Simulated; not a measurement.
# Bi4Th2, PBEsol: a self-consistent calculation at fixed positions

Program: an electronic-structure code (development build), plane waves with its own PAW datasets. The cell is a crystal's, with a point defect. It was generated, and needn't be a real material.

## Input

Lengths are in Å, energies in eV and positions fractional. Keys for the starting density, mixing and convergence are left out.

```yaml
crystal:
  lattice:
    - [4.457823, -0.010156, 0.0097]
    - [-0.010156, 4.473045, 0.00633]
    - [0.020077, 0.013103, 9.229608]
  atoms:
    - { symbol: Bi, position: [0.015162, 0.967744, 0.990913] }
    - { symbol: Bi, position: [0.517777, 0.521879, 0.003461] }
    - { symbol: Th, position: [0.483905, 0.997271, 0.622778] }
    - { symbol: Bi, position: [0.992336, 0.516716, 0.365208] }
    - { symbol: Bi, position: [0.513945, 0.010647, 0.279193] }
    - { symbol: Th, position: [0.995889, 0.484444, 0.732775] }
kpoints:
  mp_grid: { grid: [4, 4, 2], shift: [0.5, 0.5, 0.5] }
magnetization:
  spin_polarized: false
scf:
  occupations: { method: gaussian, width: 0.0175 }
  lower_state_search: "off"
hamiltonian:
  pseudopotentials: { kind: paw }
  xc: pbesol
basis:
  ecutwfc: 420
```

## Result

- Free energy: -75079.7907 eV per cell, -12513.2985 eV per atom (its zero depends on the PAW datasets)
- Energy extrapolated to zero smearing: -75079.7907 eV per cell
- Valence electrons: 84
- k-points at the start of the run: 16
- Spin: not polarised

Electrons near each atom are the smooth valence density's integral over a sphere (radii in Å: Bi 1.40, Th 1.40). The spheres may overlap, only waves up to 11 Å⁻¹ are summed, and the values aren't ionic charges.

| Atom | Electrons |
|---|---|
| Bi 1 | 12.93 |
| Bi 2 | 12.91 |
| Th 3 | 8.61 |
| Bi 4 | 12.81 |
| Bi 5 | 12.89 |
| Th 6 | 8.70 |

Long-wave Fourier components of the smooth valence density, as the integral over the cell of the density times exp(-iG·r), in electrons:

| h k l | d, Å | Re | Im |
|---|---|---|---|
| 0 0 1 | 9.229 | 7.29 | -5.75 |
| 0 0 2 | 4.615 | 3.54 | 7.10 |
| 0 1 0 | 4.473 | -0.10 | 3.53 |
| 1 0 0 | 4.458 | 0.15 | 1.14 |
| 0 1 1 | 4.030 | 1.61 | -0.61 |
| 1 0 1 | 4.021 | 0.38 | 5.14 |
| 0 1 -1 | 4.021 | 0.49 | 6.29 |
| 1 0 -1 | 4.007 | -2.82 | -4.92 |
| 0 1 2 | 3.216 | -3.53 | -3.68 |
| 1 0 2 | 3.213 | 1.53 | 9.30 |
| 0 1 -2 | 3.207 | -1.85 | 11.0 |
| 1 0 -2 | 3.199 | 3.44 | -10.6 |
| 1 -1 0 | 3.165 | -8.54 | -3.39 |
| 1 1 0 | 3.150 | -8.34 | -0.40 |

This state isn't known to be the ground state.
